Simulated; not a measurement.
# I8Hf4, revPBE: a self-consistent calculation at fixed positions

Program: an electronic-structure code (development build), plane waves with its own PAW datasets. The cell is a known structure type with other elements put in, then strained and with its atoms displaced. It was generated, and needn't be a real material.

## Input

Lengths are in Å, energies in eV and positions fractional. Keys for the starting density, mixing and convergence are left out.

```yaml
crystal:
  lattice:
    - [3.8493, 0.020913, -0.01225]
    - [0.038153, 7.037861, 0.018423]
    - [-0.048701, 0.040146, 15.353863]
  atoms:
    - { symbol: I, position: [0.990018, 0.180856, 0.871893] }
    - { symbol: I, position: [0.472327, 0.804233, 0.355384] }
    - { symbol: Hf, position: [0.952177, 0.518718, 0.986285] }
    - { symbol: Hf, position: [0.470197, 0.5324, 0.496025] }
    - { symbol: I, position: [0.035134, 0.873447, 0.106267] }
    - { symbol: I, position: [0.578784, 0.074311, 0.624089] }
    - { symbol: I, position: [0.028831, 0.599567, 0.671872] }
    - { symbol: I, position: [0.487985, 0.394409, 0.142194] }
    - { symbol: I, position: [0.060671, 0.226777, 0.408071] }
    - { symbol: I, position: [0.490382, 0.733672, 0.907249] }
    - { symbol: Hf, position: [0.056562, 0.856726, 0.479262] }
    - { symbol: Hf, position: [0.503304, 0.121892, 0.008431] }
kpoints:
  mp_grid: { grid: [5, 3, 2], shift: [0.5, 0.5, 0.0] }
magnetization:
  spin_polarized: false
scf:
  occupations: { method: fermi_dirac, width: 0.099 }
  lower_state_search: "off"
hamiltonian:
  pseudopotentials: { kind: paw }
  xc: revpbe
basis:
  ecutwfc: 420
```

## Result

- Free energy: -123080.2667 eV per cell, -10256.6889 eV per atom (its zero depends on the PAW datasets)
- Energy extrapolated to zero smearing: -123080.2107 eV per cell
- Valence electrons: 240
- k-points at the start of the run: 16
- Spin: not polarised

Electrons near each atom are the smooth valence density's integral over a sphere (radii in Å: I 1.40, Hf 1.40). The spheres may overlap, only waves up to 11 Å⁻¹ are summed, and the values aren't ionic charges.

| Atom | Electrons |
|---|---|
| I 1 | 15.16 |
| I 2 | 15.29 |
| Hf 3 | 23.93 |
| Hf 4 | 23.80 |
| I 5 | 15.14 |
| I 6 | 15.06 |
| I 7 | 15.04 |
| I 8 | 15.12 |
| I 9 | 15.17 |
| I 10 | 15.25 |
| Hf 11 | 24.09 |
| Hf 12 | 23.91 |

Long-wave Fourier components of the smooth valence density, as its integral over the cell times exp(-iG·r), in electrons:

| h k l | d, Å | Re | Im |
|---|---|---|---|
| 0 0 1 | 15.354 | 5.08 | -1.00 |
| 0 0 2 | 7.677 | 94.9 | 9.12 |
| 0 1 0 | 7.037 | -2.93 | 13.8 |
| 0 1 1 | 6.410 | -0.23 | -30.7 |
| 0 1 -1 | 6.385 | -5.08 | -22.3 |
| 0 1 2 | 5.201 | -9.46 | 11.3 |
| 0 1 -2 | 5.174 | 0.97 | -0.71 |
| 0 0 3 | 5.118 | 8.29 | -14.6 |
| 0 1 3 | 4.149 | 7.38 | -15.9 |
| 0 1 -3 | 4.129 | 5.39 | -2.65 |
| 1 0 0 | 3.849 | -1.35 | -10.9 |
| 0 0 4 | 3.838 | -2.33 | 36.3 |
| 1 0 -1 | 3.739 | 9.88 | 5.08 |
| 1 0 1 | 3.728 | -10.2 | 26.8 |

This state isn't known to be the ground state.
